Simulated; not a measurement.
# Te8Os4, r2SCAN: a self-consistent calculation at fixed positions

Program: an electronic-structure code (development build), plane waves with its own PAW datasets. The cell is strained, with displaced atoms. It was generated, and needn't be a real material.

## Input

Lengths are in Å, energies in eV and positions fractional. Keys for the starting density, mixing and convergence are left out.

```yaml
crystal:
  lattice:
    - [6.284256, 0.072552, -0.032539]
    - [0.072552, 6.069662, -0.069494]
    - [-0.032539, -0.069494, 6.191153]
  atoms:
    - { symbol: Te, position: [0.38588, 0.383647, 0.369549] }
    - { symbol: Te, position: [0.11169, 0.629263, 0.891669] }
    - { symbol: Te, position: [0.902062, 0.107689, 0.614123] }
    - { symbol: Te, position: [0.604603, 0.857838, 0.11969] }
    - { symbol: Te, position: [0.625066, 0.632409, 0.623167] }
    - { symbol: Te, position: [0.888909, 0.364417, 0.110053] }
    - { symbol: Te, position: [0.12347, 0.894376, 0.39292] }
    - { symbol: Te, position: [0.401396, 0.108993, 0.882996] }
    - { symbol: Os, position: [7.5e-05, 0.998206, 0.990146] }
    - { symbol: Os, position: [0.492963, 0.000671, 0.495171] }
    - { symbol: Os, position: [0.492473, 0.502455, 0.99765] }
    - { symbol: Os, position: [0.986999, 0.496631, 0.477088] }
kpoints:
  mp_grid: { grid: [3, 3, 3], shift: [0.0, 0.5, 0.0] }
magnetization:
  spin_polarized: false
scf:
  occupations: { method: fermi_dirac }
  lower_state_search: "off"
hamiltonian:
  pseudopotentials: { kind: paw }
  xc: r2scan
basis:
  ecutwfc: 500
```

## Result

- Free energy: -101544.6949 eV per cell, -8462.0579 eV per atom (its zero depends on the PAW datasets)
- Energy extrapolated to zero smearing: -101544.6932 eV per cell
- Valence electrons: 192
- k-points at the start of the run: 14
- Spin: not polarised

Electrons near each atom are the smooth valence density's integral over a sphere (radii in Å: Te 1.40, Os 1.40). The spheres may overlap, only waves up to 11 Å⁻¹ are summed, and the values aren't ionic charges.

| Atom | Electrons |
|---|---|
| Te 1 | 14.46 |
| Te 2 | 14.54 |
| Te 3 | 14.64 |
| Te 4 | 14.60 |
| Te 5 | 14.48 |
| Te 6 | 14.59 |
| Te 7 | 14.65 |
| Te 8 | 14.53 |
| Os 9 | 15.42 |
| Os 10 | 15.39 |
| Os 11 | 15.43 |
| Os 12 | 15.23 |

Long-wave Fourier components of the smooth valence density, as its integral over the cell times exp(-iG·r), in electrons:

| h k l | d, Å | Re | Im |
|---|---|---|---|
| 1 0 0 | 6.283 | -0.09 | -0.79 |
| 0 0 1 | 6.190 | 1.30 | -1.63 |
| 0 1 0 | 6.067 | 2.73 | 2.49 |
| 1 0 -1 | 4.432 | 0.20 | -1.10 |
| 1 1 0 | 4.416 | 0.31 | -5.45 |
| 1 0 1 | 4.387 | -3.51 | 0.55 |
| 0 1 -1 | 4.382 | -0.49 | -3.40 |
| 1 -1 0 | 4.314 | 1.67 | 0.25 |
| 0 1 1 | 4.285 | -5.10 | 4.67 |
| 1 1 -1 | 3.635 | 10.9 | 1.10 |
| 1 1 1 | 3.556 | 8.65 | 4.04 |
| 1 -1 1 | 3.555 | 7.86 | 4.21 |
| 1 -1 -1 | 3.524 | 3.69 | 0.80 |
| 2 0 0 | 3.141 | 52.1 | 2.51 |

This state isn't known to be the ground state.
